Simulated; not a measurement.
# Rh4Ge4Lu4, a composed functional: a self-consistent calculation at fixed positions

Program: an electronic-structure code (development build), plane waves with its own PAW datasets. The cell is a crystal's, with a point defect. It was generated, and needn't be a real material.

## Input

Lengths are in Å, energies in eV and positions fractional. Keys for the starting density, mixing and convergence are left out.

```yaml
crystal:
  lattice:
    - [6.969848, -0.007147, 0.001222]
    - [-0.00443, 4.316852, -0.007445]
    - [0.001299, -0.01277, 7.397362]
  atoms:
    - { symbol: Rh, position: [0.160409, 0.242362, 0.562688] }
    - { symbol: Rh, position: [0.338527, 0.748487, 0.066305] }
    - { symbol: Ge, position: [0.658853, 0.245462, 0.935323] }
    - { symbol: Rh, position: [0.849645, 0.743572, 0.434966] }
    - { symbol: Ge, position: [0.793537, 0.240054, 0.613881] }
    - { symbol: Ge, position: [0.7058, 0.742705, 0.107758] }
    - { symbol: Ge, position: [0.289181, 0.251982, 0.889103] }
    - { symbol: Rh, position: [0.216021, 0.766798, 0.387789] }
    - { symbol: Lu, position: [0.499778, 0.245892, 0.30137] }
    - { symbol: Lu, position: [0.007953, 0.750712, 0.804372] }
    - { symbol: Lu, position: [0.99146, 0.230298, 0.196884] }
    - { symbol: Lu, position: [0.503868, 0.75741, 0.690182] }
kpoints:
  mp_grid: { grid: [3, 4, 3], shift: [0.0, 0.0, 0.5] }
magnetization:
  spin_polarized: false
scf:
  occupations: { method: fermi_dirac }
  lower_state_search: "off"
hamiltonian:
  pseudopotentials: { kind: paw }
  xc: { exchange: b88, correlation: pbe }
basis:
  ecutwfc: 420
```

## Result

- Free energy: -101976.5778 eV per cell, -8498.0482 eV per atom (its zero depends on the PAW datasets)
- Energy extrapolated to zero smearing: -101976.4388 eV per cell
- Valence electrons: 224
- k-points at the start of the run: 19
- Spin: not polarised

Electrons near each atom are the smooth valence density's integral over a sphere (radii in Å: Rh 1.40, Ge 1.40, Lu 1.40). The spheres may overlap, only waves up to 11 Å⁻¹ are summed, and the values aren't ionic charges.

| Atom | Electrons |
|---|---|
| Rh 1 | 16.38 |
| Rh 2 | 16.44 |
| Ge 3 | 13.23 |
| Rh 4 | 16.39 |
| Ge 5 | 13.24 |
| Ge 6 | 13.24 |
| Ge 7 | 13.21 |
| Rh 8 | 16.44 |
| Lu 9 | 22.91 |
| Lu 10 | 22.91 |
| Lu 11 | 22.93 |
| Lu 12 | 22.90 |

Long-wave Fourier components of the smooth valence density, as the integral over the cell of the density times exp(-iG·r), in electrons:

| h k l | d, Å | Re | Im |
|---|---|---|---|
| 0 0 1 | 7.397 | -4.82 | -3.36 |
| 1 0 0 | 6.970 | 2.25 | -5.22 |
| 1 0 1 | 5.074 | -8.49 | 1.26 |
| 1 0 -1 | 5.072 | -8.48 | -0.33 |
| 0 1 0 | 4.317 | 5.87 | 4.22 |
| 0 1 -1 | 3.734 | 22.5 | 1.04 |
| 0 1 1 | 3.723 | -25.7 | -1.72 |
| 0 0 2 | 3.699 | -18.3 | -0.80 |
| 1 -1 0 | 3.673 | -0.52 | -0.87 |
| 1 1 0 | 3.667 | 3.73 | -1.90 |
| 2 0 0 | 3.485 | 17.5 | 1.06 |
| 1 -1 1 | 3.294 | -5.11 | 1.04 |
| 1 1 -1 | 3.289 | 6.06 | 5.78 |
| 1 -1 -1 | 3.286 | -1.30 | 1.56 |

This state isn't known to be the ground state.
